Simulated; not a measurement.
# Ca2Ti2Si2O10, PBEsol: a self-consistent calculation at fixed positions

Program: an electronic-structure code (development build), plane waves with its own PAW datasets. The cell matches entry 9001794 of the Crystallography Open Database, at 1.013 times its volume per atom.

## Input

Lengths are in Å, energies in eV and positions fractional. Keys for the starting density, mixing and convergence are left out.

```yaml
crystal:
  lattice:
    - [-6.92085496, 0.0, 0.0]
    - [-1.25993867, -4.33025457, 2.9600434]
    - [-1.25993867, 4.33025457, 2.9600434]
  atoms:
    - { symbol: Ca, position: [0.75, 0.8334, 0.1666] }
    - { symbol: Ca, position: [0.25, 0.1666, 0.8334] }
    - { symbol: Ti, position: [0.5, 0.5, 0.5] }
    - { symbol: Ti, position: [0.0, 0.5, 0.5] }
    - { symbol: Si, position: [0.25, 0.812, 0.188] }
    - { symbol: Si, position: [0.75, 0.188, 0.812] }
    - { symbol: O, position: [0.25, 0.439, 0.561] }
    - { symbol: O, position: [0.75, 0.561, 0.439] }
    - { symbol: O, position: [0.078, 0.1078, 0.2502] }
    - { symbol: O, position: [0.422, 0.7498, 0.8922] }
    - { symbol: O, position: [0.922, 0.8922, 0.7498] }
    - { symbol: O, position: [0.578, 0.2502, 0.1078] }
    - { symbol: O, position: [0.608, 0.175, 0.607] }
    - { symbol: O, position: [0.892, 0.393, 0.825] }
    - { symbol: O, position: [0.392, 0.825, 0.393] }
    - { symbol: O, position: [0.108, 0.607, 0.175] }
kpoints:
  mp_grid: { grid: [3, 4, 4], shift: [0.0, 0.0, 0.0] }
magnetization:
  spin_polarized: false
scf:
  occupations: { method: fermi_dirac, width: 0.0178 }
hamiltonian:
  pseudopotentials: { kind: paw }
  xc: pbesol
basis:
  ecutwfc: 420
```

## Result

- Free energy: -15410.7751 eV per cell, -963.1734 eV per atom (its zero depends on the PAW datasets)
- Energy extrapolated to zero smearing: -15410.7751 eV per cell
- Valence electrons: 112
- k-points at the start of the run: 17
- Spin: not polarised

Electrons near each atom are the smooth valence density's integral over a sphere (radii in Å: Ca 1.40, Ti 1.40, Si 1.40, O 0.95). The spheres may overlap, only waves up to 11 Å⁻¹ are summed, and the values aren't ionic charges.

| Atom | Electrons |
|---|---|
| Ca 1 | 8.56 |
| Ca 2 | 8.56 |
| Ti 3 | 12.22 |
| Ti 4 | 12.22 |
| Si 5 | 7.09 |
| Si 6 | 7.09 |
| O 7 | 5.81 |
| O 8 | 5.81 |
| O 9 | 5.82 |
| O 10 | 5.82 |
| O 11 | 5.82 |
| O 12 | 5.82 |
| O 13 | 5.84 |
| O 14 | 5.84 |
| O 15 | 5.84 |
| O 16 | 5.84 |

Long-wave Fourier components of the smooth valence density, as its integral over the cell times exp(-iG·r), in electrons:

| h k l | d, Å | Re | Im |
|---|---|---|---|
| 0 0 1 | 4.887 | -14.7 | 0.00 |
| 0 1 0 | 4.887 | -14.7 | 0.00 |
| 1 0 1 | 4.675 | 3.84 | 0.00 |
| 1 1 0 | 4.675 | -3.84 | 0.00 |
| 0 1 -1 | 4.330 | 9.65 | 0.00 |
| 1 1 -1 | 3.581 | -0.08 | 0.00 |
| 1 -1 1 | 3.581 | 0.08 | 0.00 |
| 1 0 -1 | 3.384 | 1.56 | 0.00 |
| 1 -1 0 | 3.384 | -1.56 | 0.00 |
| 2 0 0 | 3.184 | 5.90 | 0.00 |
| 2 0 1 | 3.179 | -24.6 | 0.00 |
| 2 1 0 | 3.179 | -24.6 | 0.00 |
| 0 1 1 | 2.960 | 28.4 | 0.00 |
| 2 1 1 | 2.777 | -7.12 | 0.00 |

This state isn't known to be the ground state.
